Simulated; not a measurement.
# Al4Eu2, a composed functional: a self-consistent calculation at fixed positions

Program: an electronic-structure code (development build), plane waves with its own PAW datasets. The cell is a known structure type with other elements put in, at an estimated volume. It was generated, and needn't be a real material.

## Input

Lengths are in Å, energies in eV and positions fractional. Keys for the starting density, mixing and convergence are left out.

```yaml
crystal:
  lattice:
    - [4.530177, 0.0, 0.0]
    - [-2.265089, 3.923252, 0.0]
    - [0.0, 0.0, 7.16542]
  atoms:
    - { symbol: Al, position: [0.3333, 0.6667, 0.454] }
    - { symbol: Al, position: [0.6666, 0.3333, 0.954] }
    - { symbol: Al, position: [0.3333, 0.6667, 0.046] }
    - { symbol: Al, position: [0.6667, 0.3334, 0.546] }
    - { symbol: Eu, position: [0.0, 0.0, 0.25] }
    - { symbol: Eu, position: [0.0, 0.0, 0.75] }
kpoints:
  mp_grid: { grid: [5, 5, 3], shift: [0.0, 0.0, 0.5] }
magnetization:
  spin_polarized: false
scf:
  occupations: { method: fermi_dirac, width: 0.0134 }
  lower_state_search: "off"
hamiltonian:
  pseudopotentials: { kind: paw }
  xc:
    exchange: { pbe: { weight: 1.0, kappa: 0.556, mu: 0.2612 } }
    correlation: pbesol
basis:
  ecutwfc: 420
```

## Result

- Free energy: -19786.1158 eV per cell, -3297.6860 eV per atom (its zero depends on the PAW datasets)
- Energy extrapolated to zero smearing: -19786.1053 eV per cell
- Valence electrons: 46
- k-points at the start of the run: 24
- Spin: not polarised

Electrons near each atom are the smooth valence density's integral over a sphere (radii in Å: Al 1.40, Eu 1.40). The spheres may overlap, only waves up to 11 Å⁻¹ are summed, and the values aren't ionic charges.

| Atom | Electrons |
|---|---|
| Al 1 | 2.18 |
| Al 2 | 2.18 |
| Al 3 | 2.18 |
| Al 4 | 2.18 |
| Eu 5 | 14.88 |
| Eu 6 | 14.88 |

Long-wave Fourier components of the smooth valence density, as the integral over the cell of the density times exp(-iG·r), in electrons:

| h k l | d, Å | Re | Im |
|---|---|---|---|
| 0 1 0 | 3.923 | 21.2 | 0.01 |
| 1 0 0 | 3.923 | 21.2 | -0.01 |
| 1 -1 0 | 3.923 | 21.2 | -0.01 |
| 0 0 2 | 3.583 | -18.9 | 0.00 |
| 0 1 1 | 3.441 | 0.92 | 0.00 |
| 0 1 -1 | 3.441 | -0.91 | 0.00 |
| 1 0 1 | 3.441 | -0.92 | 0.00 |
| 1 0 -1 | 3.441 | 0.91 | 0.00 |
| 1 -1 1 | 3.441 | 0.90 | 0.00 |
| 1 -1 -1 | 3.441 | -0.90 | 0.00 |
| 0 1 2 | 2.646 | -17.4 | 0.00 |
| 0 1 -2 | 2.646 | -17.4 | -0.01 |
| 1 0 2 | 2.646 | -17.4 | 0.00 |
| 1 0 -2 | 2.646 | -17.4 | 0.01 |

A later search on this cell and these settings reached a state 11 meV per atom lower, so the state above isn't the ground state. Spin polarisation was switched off, and a magnetic state may lie much lower.
